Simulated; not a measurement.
# Rb3F12Ge2, r2SCAN: a self-consistent calculation at fixed positions

Program: an electronic-structure code (development build), plane waves with its own PAW datasets. The cell is a crystal's, with a point defect. It was generated, and needn't be a real material.

## Input

Lengths are in Å, energies in eV and positions fractional. Keys for the starting density, mixing and convergence are left out.

```yaml
crystal:
  lattice:
    - [5.891006, -0.001306, -0.03249]
    - [-2.946634, 5.041854, 0.020794]
    - [-0.05348, 0.008646, 9.726445]
  atoms:
    - { symbol: Rb, position: [0.333994, 0.665159, 0.348383] }
    - { symbol: Rb, position: [0.330738, 0.664596, 0.84763] }
    - { symbol: Rb, position: [0.669403, 0.342744, 0.65391] }
    - { symbol: F, position: [0.145245, 0.852908, 0.109416] }
    - { symbol: F, position: [0.139192, 0.857987, 0.603426] }
    - { symbol: F, position: [0.14351, 0.29514, 0.106014] }
    - { symbol: F, position: [0.154165, 0.288384, 0.609649] }
    - { symbol: F, position: [0.712414, 0.849261, 0.10671] }
    - { symbol: F, position: [0.704167, 0.845553, 0.606431] }
    - { symbol: F, position: [0.850334, 0.135617, 0.39188] }
    - { symbol: F, position: [0.855597, 0.146422, 0.886702] }
    - { symbol: F, position: [0.295993, 0.140188, 0.3929] }
    - { symbol: F, position: [0.285426, 0.140192, 0.893338] }
    - { symbol: F, position: [0.852361, 0.711962, 0.39351] }
    - { symbol: F, position: [0.863229, 0.717401, 0.891742] }
    - { symbol: Ge, position: [0.999766, 0.006728, 0.99667] }
    - { symbol: Ge, position: [0.013514, 0.011809, 0.494395] }
kpoints:
  mp_grid: { grid: [4, 4, 2], shift: [0.0, 0.5, 0.5] }
magnetization:
  spin_polarized: false
scf:
  occupations: { method: methfessel_paxton, width: 0.0748 }
  lower_state_search: "off"
hamiltonian:
  pseudopotentials: { kind: paw }
  xc: r2scan
basis:
  ecutwfc: 500
```

## Result

- Free energy: -28167.8587 eV per cell, -1656.9329 eV per atom (its zero depends on the PAW datasets)
- Energy extrapolated to zero smearing: -28167.8560 eV per cell
- Valence electrons: 139
- k-points at the start of the run: 16
- Spin: not polarised

Electrons near each atom are the smooth valence density's integral over a sphere (radii in Å: Rb 1.40, F 0.96, Ge 1.40). The spheres may overlap, only waves up to 11 Å⁻¹ are summed, and the values aren't ionic charges.

| Atom | Electrons |
|---|---|
| Rb 1 | 7.46 |
| Rb 2 | 7.46 |
| Rb 3 | 7.47 |
| F 4 | 6.66 |
| F 5 | 6.79 |
| F 6 | 6.71 |
| F 7 | 6.77 |
| F 8 | 6.69 |
| F 9 | 6.71 |
| F 10 | 6.77 |
| F 11 | 6.76 |
| F 12 | 6.78 |
| F 13 | 6.76 |
| F 14 | 6.73 |
| F 15 | 6.76 |
| Ge 16 | 15.23 |
| Ge 17 | 15.44 |

Long-wave Fourier components of the smooth valence density, as its integral over the cell times exp(-iG·r), in electrons:

| h k l | d, Å | Re | Im |
|---|---|---|---|
| 0 0 1 | 9.726 | -4.89 | 6.58 |
| 1 -1 0 | 5.087 | 39.8 | 5.29 |
| 1 0 0 | 5.085 | 38.7 | -6.65 |
| 0 1 0 | 5.041 | 38.6 | 5.29 |
| 0 0 2 | 4.863 | 33.0 | 7.50 |
| 1 -1 -1 | 4.527 | -3.35 | 5.99 |
| 1 0 -1 | 4.522 | 6.82 | -0.30 |
| 1 0 1 | 4.491 | -1.42 | -4.47 |
| 1 -1 1 | 4.489 | 5.16 | 2.14 |
| 0 1 1 | 4.479 | 5.97 | 0.06 |
| 0 1 -1 | 4.472 | -3.27 | 5.70 |
| 1 -1 -2 | 3.534 | 26.7 | 0.41 |
| 1 0 -2 | 3.530 | 29.2 | 1.07 |
| 0 1 2 | 3.503 | 29.8 | -1.38 |

This state isn't known to be the ground state.
